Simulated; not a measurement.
# Te6P2Pb2, PBE: a self-consistent calculation at fixed positions

Program: an electronic-structure code (development build), plane waves with its own PAW datasets. The cell is a known structure type with other elements put in, at an estimated volume. It was generated, and needn't be a real material.

## Input

Lengths are in Å, energies in eV and positions fractional. Keys for the starting density, mixing and convergence are left out.

```yaml
crystal:
  lattice:
    - [7.030142, 0.0, 0.0]
    - [-3.429848, 6.149575, 0.0]
    - [-2.166952, -2.201069, 7.393681]
  atoms:
    - { symbol: Te, position: [0.0761, 0.3345, 0.1901] }
    - { symbol: Te, position: [0.9239, 0.6655, 0.8099] }
    - { symbol: Te, position: [0.2883, 0.2543, 0.7368] }
    - { symbol: Te, position: [0.7117, 0.7457, 0.2632] }
    - { symbol: Te, position: [0.5024, 0.1401, 0.2804] }
    - { symbol: Te, position: [0.4976, 0.8599, 0.7196] }
    - { symbol: P, position: [0.4546, 0.4375, 0.3312] }
    - { symbol: P, position: [0.5454, 0.5625, 0.6688] }
    - { symbol: Pb, position: [0.8822, 0.2511, 0.661] }
    - { symbol: Pb, position: [0.1178, 0.7489, 0.339] }
kpoints:
  mp_grid: { grid: [3, 3, 3], shift: [0.5, 0.5, 0.5] }
magnetization:
  spin_polarized: false
scf:
  occupations: { method: fermi_dirac, width: 0.0319 }
  lower_state_search: "off"
hamiltonian:
  pseudopotentials: { kind: paw }
  xc: pbe
basis:
  ecutwfc: 420
```

## Result

- Free energy: -67200.8239 eV per cell, -6720.0824 eV per atom (its zero depends on the PAW datasets)
- Energy extrapolated to zero smearing: -67200.8231 eV per cell
- Valence electrons: 134
- k-points at the start of the run: 14
- Spin: not polarised

Electrons near each atom are the smooth valence density's integral over a sphere (radii in Å: Te 1.40, P 1.39, Pb 1.40). The spheres may overlap, only waves up to 11 Å⁻¹ are summed, and the values aren't ionic charges.

| Atom | Electrons |
|---|---|
| Te 1 | 14.25 |
| Te 2 | 14.25 |
| Te 3 | 14.28 |
| Te 4 | 14.28 |
| Te 5 | 14.24 |
| Te 6 | 14.24 |
| P 7 | 5.07 |
| P 8 | 5.07 |
| Pb 9 | 12.07 |
| Pb 10 | 12.07 |

Long-wave Fourier components of the smooth valence density, as its integral over the cell times exp(-iG·r), in electrons:

| h k l | d, Å | Re | Im |
|---|---|---|---|
| 0 0 1 | 7.394 | -14.4 | 0.00 |
| 1 -1 0 | 6.035 | -0.56 | 0.00 |
| 0 1 0 | 5.894 | -4.26 | 0.00 |
| 1 0 0 | 5.699 | 0.25 | 0.00 |
| 1 0 -1 | 5.642 | 8.74 | 0.00 |
| 0 1 -1 | 5.425 | -6.41 | 0.00 |
| 1 -1 -1 | 4.928 | 8.92 | 0.00 |
| 1 -1 1 | 4.458 | 1.45 | 0.00 |
| 0 1 1 | 4.077 | -3.36 | 0.00 |
| 1 0 1 | 3.870 | 7.87 | 0.00 |
| 1 0 -2 | 3.817 | 6.59 | 0.00 |
| 0 0 2 | 3.697 | -68.3 | 0.00 |
| 0 1 -2 | 3.633 | 22.7 | 0.00 |
| 1 1 -1 | 3.553 | -24.0 | 0.00 |

This state isn't known to be the ground state.
